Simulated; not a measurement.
# CdO6TeSr2, a composed functional: a self-consistent calculation at fixed positions

Program: an electronic-structure code (development build), plane waves with its own PAW datasets. The cell is a known structure type with other elements put in, then strained and with its atoms displaced. It was generated, and needn't be a real material.

## Input

Lengths are in Å, energies in eV and positions fractional. Keys for the starting density, mixing and convergence are left out.

```yaml
crystal:
  lattice:
    - [0.000402, 5.648015, -0.005761]
    - [5.685233, 0.000402, 0.000622]
    - [2.842337, 2.828662, -4.393176]
  atoms:
    - { symbol: Cd, position: [0.974242, 0.992254, 0.026801] }
    - { symbol: O, position: [0.247963, 0.210726, 0.997551] }
    - { symbol: O, position: [0.282929, 0.766606, 0.983476] }
    - { symbol: O, position: [0.749315, 0.778904, 0.943708] }
    - { symbol: O, position: [0.700437, 0.239247, 0.017295] }
    - { symbol: Te, position: [0.499197, 0.553741, 0.976327] }
    - { symbol: O, position: [0.320972, 0.261987, 0.424387] }
    - { symbol: O, position: [0.684066, 0.701125, 0.615702] }
    - { symbol: Sr, position: [0.74156, 0.215749, 0.516866] }
    - { symbol: Sr, position: [0.231387, 0.723737, 0.510141] }
kpoints:
  mp_grid: { grid: [2, 2, 3], shift: [0, 0, 0] }
magnetization:
  spin_polarized: false
scf:
  occupations: { method: fermi_dirac }
hamiltonian:
  pseudopotentials: { kind: paw }
  xc:
    exchange: pbe
    correlation: pbe
    exx: { coeff: 0.489, omega: 0.257 }
basis:
  ecutwfc: 420
```

## Result

The hybrid ran on the mesh above. Its free energy and density were then corrected to a 4×4×4 mesh, by adding the change that a PBE run showed between the two meshes.

- Free energy: -25749.3501 eV per cell, -2574.9350 eV per atom (its zero depends on the PAW datasets)
- Valence electrons: 92
- k-points at the start of the run: 8
- Spin: not polarised

Electrons near each atom are the smooth valence density's integral over a sphere (radii in Å: Cd 1.40, O 0.95, Te 1.40, Sr 1.40). The spheres may overlap, only waves up to 11 Å⁻¹ are summed, and the values aren't ionic charges.

| Atom | Electrons |
|---|---|
| Cd 1 | 19.25 |
| O 2 | 5.76 |
| O 3 | 5.98 |
| O 4 | 5.95 |
| O 5 | 5.74 |
| Te 6 | 16.56 |
| O 7 | 5.69 |
| O 8 | 6.15 |
| Sr 9 | 7.94 |
| Sr 10 | 7.90 |

Long-wave Fourier components of the smooth valence density, as its integral over the cell times exp(-iG·r), in electrons:

| h k l | d, Å | Re | Im |
|---|---|---|---|
| 0 1 0 | 4.773 | 6.84 | 4.38 |
| 0 1 1 | 4.772 | 0.42 | 0.29 |
| 1 0 1 | 4.755 | -1.41 | -2.04 |
| 1 0 0 | 4.746 | -2.68 | 2.58 |
| 0 0 1 | 4.391 | 27.1 | 3.20 |
| 1 1 1 | 4.007 | 25.1 | -6.05 |
| 1 -1 0 | 4.007 | 24.1 | 4.47 |
| 1 -1 1 | 2.962 | 21.1 | 4.70 |
| 1 1 2 | 2.962 | 24.5 | -3.23 |
| 1 1 0 | 2.958 | 22.5 | 1.53 |
| 1 -1 -1 | 2.957 | 24.8 | 2.75 |
| 0 2 1 | 2.843 | 20.2 | -3.72 |
| 2 0 1 | 2.824 | 21.7 | 0.25 |
| 0 1 -1 | 2.603 | 14.8 | 7.35 |

This state isn't known to be the ground state.
